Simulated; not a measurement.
# O3In3Nb3, PBE: a self-consistent calculation at fixed positions

Program: an electronic-structure code (development build), plane waves with its own PAW datasets. The cell is a known structure type with other elements put in, then strained and with its atoms displaced. It was generated, and needn't be a real material.

## Input

Lengths are in Å, energies in eV and positions fractional. Keys for the starting density, mixing and convergence are left out.

```yaml
crystal:
  lattice:
    - [3.232173, 5.65626, 0.054351]
    - [-3.295824, 5.693009, 0.067135]
    - [-0.006612, 0.036279, 3.464344]
  atoms:
    - { symbol: O, position: [0.993492, 0.027636, 0.520125] }
    - { symbol: In, position: [0.27078, 0.751028, 0.026099] }
    - { symbol: In, position: [0.710842, 0.023746, 0.982959] }
    - { symbol: In, position: [0.962549, 0.274475, 0.954877] }
    - { symbol: Nb, position: [0.520095, 0.458829, 0.513145] }
    - { symbol: Nb, position: [0.430886, 0.97271, 0.466734] }
    - { symbol: Nb, position: [0.035382, 0.569888, 0.428744] }
    - { symbol: O, position: [0.323902, 0.359271, 0.979001] }
    - { symbol: O, position: [0.684181, 0.671912, 0.97055] }
kpoints:
  mp_grid: { grid: [3, 3, 5], shift: [0.0, 0.5, 0.0] }
magnetization:
  spin_polarized: false
scf:
  occupations: { method: fermi_dirac }
  lower_state_search: "off"
hamiltonian:
  pseudopotentials: { kind: paw }
  xc: pbe
basis:
  ecutwfc: 420
```

## Result

- Free energy: -32143.5073 eV per cell, -3571.5008 eV per atom (its zero depends on the PAW datasets)
- Energy extrapolated to zero smearing: -32143.4220 eV per cell
- Valence electrons: 96
- k-points at the start of the run: 23
- Spin: not polarised

Electrons near each atom are the smooth valence density's integral over a sphere (radii in Å: O 0.95, In 1.40, Nb 1.40). The spheres may overlap, only waves up to 11 Å⁻¹ are summed, and the values aren't ionic charges.

| Atom | Electrons |
|---|---|
| O 1 | 5.58 |
| In 2 | 12.08 |
| In 3 | 11.79 |
| In 4 | 11.76 |
| Nb 5 | 11.54 |
| Nb 6 | 11.34 |
| Nb 7 | 11.28 |
| O 8 | 5.57 |
| O 9 | 5.53 |

Long-wave Fourier components of the smooth valence density, as its integral over the cell times exp(-iG·r), in electrons:

| h k l | d, Å | Re | Im |
|---|---|---|---|
| 0 1 0 | 5.686 | -0.84 | 1.81 |
| 1 1 0 | 5.673 | 3.94 | 0.34 |
| 1 0 0 | 5.631 | -2.48 | -2.88 |
| 0 0 1 | 3.464 | 7.01 | -0.43 |
| 1 2 0 | 3.289 | -2.14 | -1.17 |
| 1 -1 0 | 3.264 | -8.34 | 11.6 |
| 2 1 0 | 3.257 | -2.08 | -8.07 |
| 1 1 1 | 2.985 | 4.12 | 2.17 |
| 0 1 1 | 2.976 | 7.60 | -0.69 |
| 1 0 1 | 2.960 | -1.19 | 4.57 |
| 1 0 -1 | 2.941 | 6.76 | 4.90 |
| 0 1 -1 | 2.940 | -2.23 | -2.62 |
| 1 1 -1 | 2.929 | -0.46 | -3.15 |
| 0 2 0 | 2.843 | 9.22 | -0.28 |

This state isn't known to be the ground state.
